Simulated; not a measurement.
# Al6Ni4La2, PBE: a self-consistent calculation at fixed positions

Program: an electronic-structure code (development build), plane waves with its own PAW datasets. The cell is strained, with displaced atoms. It was generated, and needn't be a real material.

## Input

Lengths are in Å, energies in eV and positions fractional. Keys for the starting density, mixing and convergence are left out.

```yaml
crystal:
  lattice:
    - [5.141496, 3.954959, -0.007932]
    - [5.145585, -3.96027, -0.036997]
    - [0.022689, -0.01906, -5.126331]
  atoms:
    - { symbol: Al, position: [0.521549, 0.91911, 0.772794] }
    - { symbol: Al, position: [0.53271, 0.068509, 0.20337] }
    - { symbol: Al, position: [0.953632, 0.461875, 0.248648] }
    - { symbol: Al, position: [0.076252, 0.490754, 0.746465] }
    - { symbol: Ni, position: [0.160255, 0.198822, 0.985237] }
    - { symbol: Ni, position: [0.767352, 0.80958, 0.463577] }
    - { symbol: Ni, position: [0.812949, 0.748031, 0.951263] }
    - { symbol: Ni, position: [0.179735, 0.216962, 0.51596] }
    - { symbol: Al, position: [0.077508, 0.926039, 0.730254] }
    - { symbol: Al, position: [0.938191, 0.070339, 0.238652] }
    - { symbol: La, position: [0.622166, 0.362175, 0.709769] }
    - { symbol: La, position: [0.373547, 0.643653, 0.258061] }
kpoints:
  mp_grid: { grid: [3, 3, 4], shift: [0.0, 0.5, 0.5] }
magnetization:
  spin_polarized: false
scf:
  occupations: { method: fermi_dirac }
  lower_state_search: "off"
hamiltonian:
  pseudopotentials: { kind: paw }
  xc: pbe
basis:
  ecutwfc: 420
```

## Result

- Free energy: -39089.0447 eV per cell, -3257.4204 eV per atom (its zero depends on the PAW datasets)
- Energy extrapolated to zero smearing: -39088.9439 eV per cell
- Valence electrons: 112
- k-points at the start of the run: 18
- Spin: not polarised

Electrons near each atom are the smooth valence density's integral over a sphere (radii in Å: Al 1.40, Ni 1.38, La 1.40). The spheres may overlap, only waves up to 11 Å⁻¹ are summed, and the values aren't ionic charges.

| Atom | Electrons |
|---|---|
| Al 1 | 2.54 |
| Al 2 | 2.29 |
| Al 3 | 2.49 |
| Al 4 | 2.72 |
| Ni 5 | 18.09 |
| Ni 6 | 17.88 |
| Ni 7 | 17.98 |
| Ni 8 | 18.01 |
| Al 9 | 2.24 |
| Al 10 | 2.38 |
| La 11 | 8.26 |
| La 12 | 8.25 |

Long-wave Fourier components of the smooth valence density, as its integral over the cell times exp(-iG·r), in electrons:

| h k l | d, Å | Re | Im |
|---|---|---|---|
| 0 1 0 | 6.276 | 7.39 | -0.19 |
| 1 0 0 | 6.270 | 16.0 | 2.84 |
| 1 1 0 | 5.143 | -40.6 | -8.79 |
| 0 0 1 | 5.126 | -1.94 | 4.18 |
| 0 1 1 | 3.992 | 5.80 | 1.20 |
| 1 0 -1 | 3.970 | 10.8 | -3.68 |
| 1 0 1 | 3.968 | 1.93 | 1.58 |
| 1 -1 0 | 3.958 | 54.3 | 6.14 |
| 0 1 -1 | 3.949 | -10.4 | 2.58 |
| 1 1 1 | 3.647 | 0.79 | -7.59 |
| 1 1 -1 | 3.615 | -0.70 | -0.35 |
| 1 2 0 | 3.147 | -42.3 | -7.68 |
| 2 1 0 | 3.145 | -49.0 | -13.9 |
| 1 -1 -1 | 3.144 | -11.4 | -11.7 |

This state isn't known to be the ground state.
